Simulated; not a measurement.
# Pb2O8Mg2, r2SCAN: a self-consistent calculation at fixed positions

Program: an electronic-structure code (development build), plane waves with its own PAW datasets. The cell is disordered. It was generated, and needn't be a real material.

## Input

Lengths are in Å, energies in eV and positions fractional. Keys for the starting density, mixing and convergence are left out.

```yaml
crystal:
  lattice:
    - [6.284409, 1.54098, -0.120448]
    - [1.679692, 6.564036, -1.575781]
    - [0.364526, -0.181242, 5.614026]
  atoms:
    - { symbol: Pb, position: [0.851595, 0.266639, 0.301346] }
    - { symbol: Pb, position: [0.283422, 0.643491, 0.496332] }
    - { symbol: O, position: [0.742562, 0.685783, 0.627911] }
    - { symbol: O, position: [0.832237, 0.934176, 0.463408] }
    - { symbol: O, position: [0.353544, 0.025469, 0.671166] }
    - { symbol: O, position: [0.011321, 0.077939, 0.798142] }
    - { symbol: O, position: [0.051943, 0.575786, 0.858751] }
    - { symbol: O, position: [0.485442, 0.115926, 0.385207] }
    - { symbol: O, position: [0.142497, 0.408304, 0.14094] }
    - { symbol: O, position: [0.784906, 0.911185, 0.063668] }
    - { symbol: Mg, position: [0.386054, 0.83792, 0.048168] }
    - { symbol: Mg, position: [0.536803, 0.302106, 0.843371] }
kpoints:
  mp_grid: { grid: [3, 3, 4], shift: [0.5, 0.5, 0.0] }
magnetization:
  spin_polarized: false
scf:
  occupations: { method: fermi_dirac, width: 0.0986 }
  lower_state_search: "off"
hamiltonian:
  pseudopotentials: { kind: paw }
  xc: r2scan
total_charge: -1
basis:
  ecutwfc: 500
```

## Result

- Free energy: -32209.7285 eV per cell, -2684.1440 eV per atom (its zero depends on the PAW datasets)
- Energy extrapolated to zero smearing: -32209.5712 eV per cell
- Valence electrons: 97
- k-points at the start of the run: 19
- Spin: not polarised

Electrons near each atom are the smooth valence density's integral over a sphere (radii in Å: Pb 1.40, O 0.95, Mg 1.40). The spheres may overlap, only waves up to 11 Å⁻¹ are summed, and the values aren't ionic charges.

| Atom | Electrons |
|---|---|
| Pb 1 | 11.78 |
| Pb 2 | 11.80 |
| O 3 | 5.26 |
| O 4 | 5.26 |
| O 5 | 5.27 |
| O 6 | 5.34 |
| O 7 | 5.22 |
| O 8 | 5.28 |
| O 9 | 5.32 |
| O 10 | 5.24 |
| Mg 11 | 8.50 |
| Mg 12 | 8.51 |

Long-wave Fourier components of the smooth valence density, as its integral over the cell times exp(-iG·r), in electrons:

| h k l | d, Å | Re | Im |
|---|---|---|---|
| 0 1 0 | 5.898 | 6.05 | -0.59 |
| 1 1 0 | 5.692 | 4.96 | 6.79 |
| 1 0 0 | 5.649 | -1.26 | -1.26 |
| 0 0 1 | 5.382 | -4.00 | 0.94 |
| 0 1 -1 | 4.717 | 6.71 | -3.22 |
| 1 0 1 | 4.282 | 6.32 | -6.10 |
| 1 1 -1 | 4.138 | -2.45 | -0.94 |
| 1 1 1 | 3.717 | -7.50 | -4.35 |
| 1 0 -1 | 3.599 | -3.64 | 2.03 |
| 0 1 1 | 3.501 | -5.03 | -3.03 |
| 1 2 0 | 3.373 | -0.42 | -11.4 |
| 1 -1 0 | 3.346 | -13.1 | 8.44 |
| 1 -1 1 | 3.259 | 16.2 | 11.0 |
| 2 1 0 | 3.233 | -3.25 | -0.72 |

This state isn't known to be the ground state.
